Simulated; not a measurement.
# V2TaO3, r2SCAN with spin-orbit coupling: a self-consistent calculation at fixed positions

Program: an electronic-structure code (development build), plane waves with its own PAW datasets. The cell is a known structure type with other elements put in, at an estimated volume. It was generated, and needn't be a real material.

## Input

Lengths are in Å, energies in eV and positions fractional. Keys for the starting density, mixing and convergence are left out.

```yaml
crystal:
  lattice:
    - [2.654692, 4.59806, 0.0]
    - [-2.654692, 4.59806, 0.0]
    - [0.0, 0.0, 3.570189]
  atoms:
    - { symbol: V, position: [0.3333, 0.3334, 0.5], spin: 2, spin_axis: [-0.31524, 0.94729, 0.05711] }
    - { symbol: V, position: [0.6666, 0.6667, 0.5], spin: 2, spin_axis: [-0.31524, 0.94729, 0.05711] }
    - { symbol: Ta, position: [0.0, 0.0, 0.0] }
    - { symbol: O, position: [0.5, 0.5, 0.0] }
    - { symbol: O, position: [0.5, 0.0, 0.0] }
    - { symbol: O, position: [0.0, 0.5, 0.0] }
kpoints:
  mp_grid: { grid: [4, 4, 5], shift: [0.0, 0.0, 0.0] }
magnetization:
  noncollinear: true
  spin_orbit: true
scf:
  occupations: { method: fermi_dirac, width: 0.094 }
hamiltonian:
  pseudopotentials: { kind: paw_fr }
  xc: r2scan
basis:
  ecutwfc: 500
```

## Result

- Free energy: -17456.0700 eV per cell, -2909.3450 eV per atom (its zero depends on the PAW datasets)
- Energy extrapolated to zero smearing: -17456.0205 eV per cell
- Valence electrons: 57
- k-points at the start of the run: 80
- Spin: spinor wavefunctions
- Total spin moment of the cell: about (-1.1, 3.4, 0.2) μB

Electrons near each atom are the smooth valence density's integral over a sphere (radii in Å: V 1.40, Ta 1.40, O 0.95). The spheres may overlap, only waves up to 11 Å⁻¹ are summed, and the values aren't ionic charges. The spin moments are the program's own, under a smooth weight round each atom that overlaps its neighbours', so an atom can show some of a neighbour's spin and they needn't add up to the total.

| Atom | Electrons | Spin moment (x, y, z), μB |
|---|---|---|
| V 1 | 11.66 | -0.67, 2.01, 0.12 |
| V 2 | 11.66 | -0.67, 2.01, 0.12 |
| Ta 3 | 10.49 | 0.23, -0.68, -0.04 |
| O 4 | 5.57 | -0.01, 0.03, 0.00 |
| O 5 | 5.57 | -0.01, 0.03, 0.00 |
| O 6 | 5.57 | -0.01, 0.03, 0.00 |

Long-wave Fourier components of the smooth valence density, as its integral over the cell times exp(-iG·r), in electrons:

| h k l | d, Å | Re | Im |
|---|---|---|---|
| 0 1 0 | 4.598 | -6.40 | 0.00 |
| 1 0 0 | 4.598 | -6.40 | 0.00 |
| 1 1 0 | 4.598 | -6.39 | 0.00 |
| 0 0 1 | 3.570 | 3.63 | -0.03 |
| 0 1 1 | 2.820 | 9.37 | 0.00 |
| 0 1 -1 | 2.820 | 9.37 | -0.01 |
| 1 0 1 | 2.820 | 9.37 | 0.01 |
| 1 0 -1 | 2.820 | 9.37 | 0.00 |
| 1 1 1 | 2.820 | 9.36 | 0.00 |
| 1 1 -1 | 2.820 | 9.36 | 0.00 |
| 1 -1 0 | 2.655 | 16.7 | 0.01 |
| 1 2 0 | 2.655 | 16.7 | 0.00 |
| 2 1 0 | 2.655 | 16.7 | 0.00 |
| 0 2 0 | 2.299 | 8.64 | 0.00 |

This state isn't known to be the ground state.
